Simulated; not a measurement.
# SeAg, r2SCAN: a self-consistent calculation at fixed positions

Program: an electronic-structure code (development build), plane waves with its own PAW datasets. The system is an isolated atom, molecule or cluster in a periodic box.

## Input

Lengths are in Å, energies in eV and positions fractional. Keys for the starting density, mixing and convergence are left out.

```yaml
crystal:
  lattice:
    - [9.871391, 0.0, 0.0]
    - [0.0, 9.987328, 0.0]
    - [0.0, 0.0, 12.511532]
  atoms:
    - { symbol: Se, position: [0.154497, 0.085554, 0.973384] }
    - { symbol: Ag, position: [0.086992, 0.926335, 0.754514] }
kpoints:
  mp_grid: { grid: [1, 1, 1], shift: [0.0, 0.0, 0.0] }
magnetization:
  spin_polarized: false
scf:
  occupations: { method: methfessel_paxton, width: 0.0306 }
  lower_state_search: "off"
hamiltonian:
  pseudopotentials: { kind: paw }
  xc: r2scan
basis:
  ecutwfc: 500
```

## Result

- Free energy: -13077.2267 eV per cell, -6538.6133 eV per atom (its zero depends on the PAW datasets)
- Energy extrapolated to zero smearing: -13077.2235 eV per cell
- Valence electrons: 35
- k-points at the start of the run: 1
- Spin: not polarised

Electrons near each atom are the smooth valence density's integral over a sphere (radii in Å: Se 1.40, Ag 1.40). The spheres may overlap, only waves up to 11 Å⁻¹ are summed, and the values aren't ionic charges.

| Atom | Electrons |
|---|---|
| Se 1 | 14.57 |
| Ag 2 | 17.73 |

Long-wave Fourier components of the smooth valence density, as its integral over the cell times exp(-iG·r), in electrons:

| h k l | d, Å | Re | Im |
|---|---|---|---|
| 0 0 1 | 12.511 | 16.2 | 20.9 |
| 0 1 0 | 9.987 | 29.5 | 0.02 |
| 1 0 0 | 9.871 | 24.1 | -22.2 |
| 0 1 1 | 7.806 | 6.88 | 10.5 |
| 0 1 -1 | 7.806 | 19.8 | -25.2 |
| 1 0 1 | 7.750 | 20.1 | 3.79 |
| 1 0 -1 | 7.750 | -2.32 | -29.0 |
| 1 1 0 | 7.021 | 18.2 | -16.4 |
| 1 -1 0 | 7.021 | 22.7 | -20.9 |
| 0 0 2 | 6.256 | -3.17 | 5.92 |
| 1 1 1 | 6.123 | 5.37 | 2.65 |
| 1 1 -1 | 6.123 | -2.45 | -31.2 |
| 1 -1 1 | 6.123 | 28.5 | 4.77 |
| 1 -1 -1 | 6.123 | -2.06 | -17.7 |

This state isn't known to be the ground state.
